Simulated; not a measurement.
# Bi4S4Br4, r2SCAN: a self-consistent calculation at fixed positions

Program: an electronic-structure code (development build), plane waves with its own PAW datasets. The cell is disordered. It was generated, and needn't be a real material.

## Input

Lengths are in Å, energies in eV and positions fractional. Keys for the starting density, mixing and convergence are left out.

```yaml
crystal:
  lattice:
    - [6.967957, -0.575534, -1.8577]
    - [2.710913, 6.514336, -1.523673]
    - [0.765759, 0.049478, 7.411192]
  atoms:
    - { symbol: Bi, position: [0.357939, 0.957356, 0.811851] }
    - { symbol: Bi, position: [0.571108, 0.900684, 0.413273] }
    - { symbol: Bi, position: [0.722075, 0.397262, 0.311195] }
    - { symbol: Bi, position: [0.162085, 0.643281, 0.992334] }
    - { symbol: S, position: [0.007488, 0.287456, 0.00235] }
    - { symbol: S, position: [0.375729, 0.244907, 0.170693] }
    - { symbol: S, position: [0.832753, 0.602816, 0.688407] }
    - { symbol: S, position: [0.413283, 0.355364, 0.545492] }
    - { symbol: Br, position: [0.891734, 0.990795, 0.739763] }
    - { symbol: Br, position: [0.04531, 0.628042, 0.391448] }
    - { symbol: Br, position: [0.098485, 0.006469, 0.314587] }
    - { symbol: Br, position: [0.601755, 0.465111, 0.888403] }
kpoints:
  mp_grid: { grid: [3, 3, 3], shift: [0.0, 0.5, 0.5] }
magnetization:
  spin_polarized: false
scf:
  occupations: { method: cold, width: 0.0305 }
  lower_state_search: "off"
hamiltonian:
  pseudopotentials: { kind: paw }
  xc: r2scan
basis:
  ecutwfc: 500
```

## Result

- Free energy: -64434.7685 eV per cell, -5369.5640 eV per atom (its zero depends on the PAW datasets)
- Energy extrapolated to zero smearing: -64434.7684 eV per cell
- Valence electrons: 112
- k-points at the start of the run: 14
- Spin: not polarised

Electrons near each atom are the smooth valence density's integral over a sphere (radii in Å: Bi 1.40, S 1.32, Br 1.40). The spheres may overlap, only waves up to 11 Å⁻¹ are summed, and the values aren't ionic charges.

| Atom | Electrons |
|---|---|
| Bi 1 | 12.53 |
| Bi 2 | 12.53 |
| Bi 3 | 12.51 |
| Bi 4 | 12.46 |
| S 5 | 4.99 |
| S 6 | 5.02 |
| S 7 | 5.03 |
| S 8 | 4.96 |
| Br 9 | 5.99 |
| Br 10 | 6.00 |
| Br 11 | 6.03 |
| Br 12 | 5.97 |

Long-wave Fourier components of the smooth valence density, as its integral over the cell times exp(-iG·r), in electrons:

| h k l | d, Å | Re | Im |
|---|---|---|---|
| 0 0 1 | 7.305 | -0.34 | -3.95 |
| 1 0 0 | 6.753 | -5.07 | -2.64 |
| 0 1 0 | 6.729 | -1.71 | 5.18 |
| 1 1 0 | 5.809 | -1.56 | -5.65 |
| 0 1 -1 | 5.275 | 1.32 | -9.79 |
| 1 0 -1 | 5.250 | 2.72 | -17.3 |
| 1 1 -1 | 5.056 | 8.70 | 3.08 |
| 1 0 1 | 4.711 | 16.5 | -18.5 |
| 0 1 1 | 4.677 | -16.2 | 7.74 |
| 1 1 1 | 4.165 | 10.9 | -1.04 |
| 1 -1 0 | 4.138 | -15.6 | -14.6 |
| 0 0 2 | 3.653 | -2.73 | 24.8 |
| 1 -1 1 | 3.612 | -7.06 | 1.40 |
| 1 -1 -1 | 3.589 | -5.67 | -2.10 |

This state isn't known to be the ground state.
